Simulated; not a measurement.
# Na2Se2, BLYP: a self-consistent calculation at fixed positions

Program: an electronic-structure code (development build), plane waves with its own PAW datasets. The cell is a known structure type with other elements put in, at an estimated volume. It was generated, and needn't be a real material.

## Input

Lengths are in Å, energies in eV and positions fractional. Keys for the starting density, mixing and convergence are left out.

```yaml
crystal:
  lattice:
    - [4.119403, 0.0, 0.0]
    - [0.0, 4.119403, 0.0]
    - [0.0, 0.0, 6.030586]
  atoms:
    - { symbol: Na, position: [0.0, 0.0, 0.0] }
    - { symbol: Na, position: [0.5, 0.5, 0.0] }
    - { symbol: Se, position: [0.0, 0.5, 0.26561] }
    - { symbol: Se, position: [0.5, 0.0, 0.73439] }
kpoints:
  mp_grid: { grid: [5, 5, 3], shift: [0.0, 0.0, 0.0] }
magnetization:
  spin_polarized: false
scf:
  occupations: { method: fermi_dirac }
  lower_state_search: "off"
hamiltonian:
  pseudopotentials: { kind: paw }
  xc: blyp
basis:
  ecutwfc: 420
```

## Result

- Free energy: -13939.1832 eV per cell, -3484.7958 eV per atom (its zero depends on the PAW datasets)
- Energy extrapolated to zero smearing: -13939.0736 eV per cell
- Valence electrons: 50
- k-points at the start of the run: 12
- Spin: not polarised

Electrons near each atom are the smooth valence density's integral over a sphere (radii in Å: Na 1.40, Se 1.40). The spheres may overlap, only waves up to 11 Å⁻¹ are summed, and the values aren't ionic charges.

| Atom | Electrons |
|---|---|
| Na 1 | 8.67 |
| Na 2 | 8.67 |
| Se 3 | 14.89 |
| Se 4 | 14.89 |

Long-wave Fourier components of the smooth valence density, as its integral over the cell times exp(-iG·r), in electrons:

| h k l | d, Å | Re | Im |
|---|---|---|---|
| 0 0 1 | 6.031 | 13.3 | 0.00 |
| 0 1 1 | 3.402 | 0.00 | 23.4 |
| 0 1 -1 | 3.402 | 0.00 | -23.4 |
| 1 0 1 | 3.402 | 0.00 | -23.4 |
| 1 0 -1 | 3.402 | 0.00 | 23.4 |
| 0 0 2 | 3.015 | -8.04 | 0.00 |
| 1 1 0 | 2.913 | -8.17 | 0.00 |
| 1 -1 0 | 2.913 | -8.17 | 0.00 |
| 1 1 1 | 2.623 | 14.4 | 0.00 |
| 1 1 -1 | 2.623 | 14.4 | 0.00 |
| 1 -1 1 | 2.623 | 14.4 | 0.00 |
| 1 -1 -1 | 2.623 | 14.4 | 0.00 |
| 0 1 2 | 2.433 | 0.00 | -3.40 |
| 0 1 -2 | 2.433 | 0.00 | 3.40 |

This state isn't known to be the ground state.
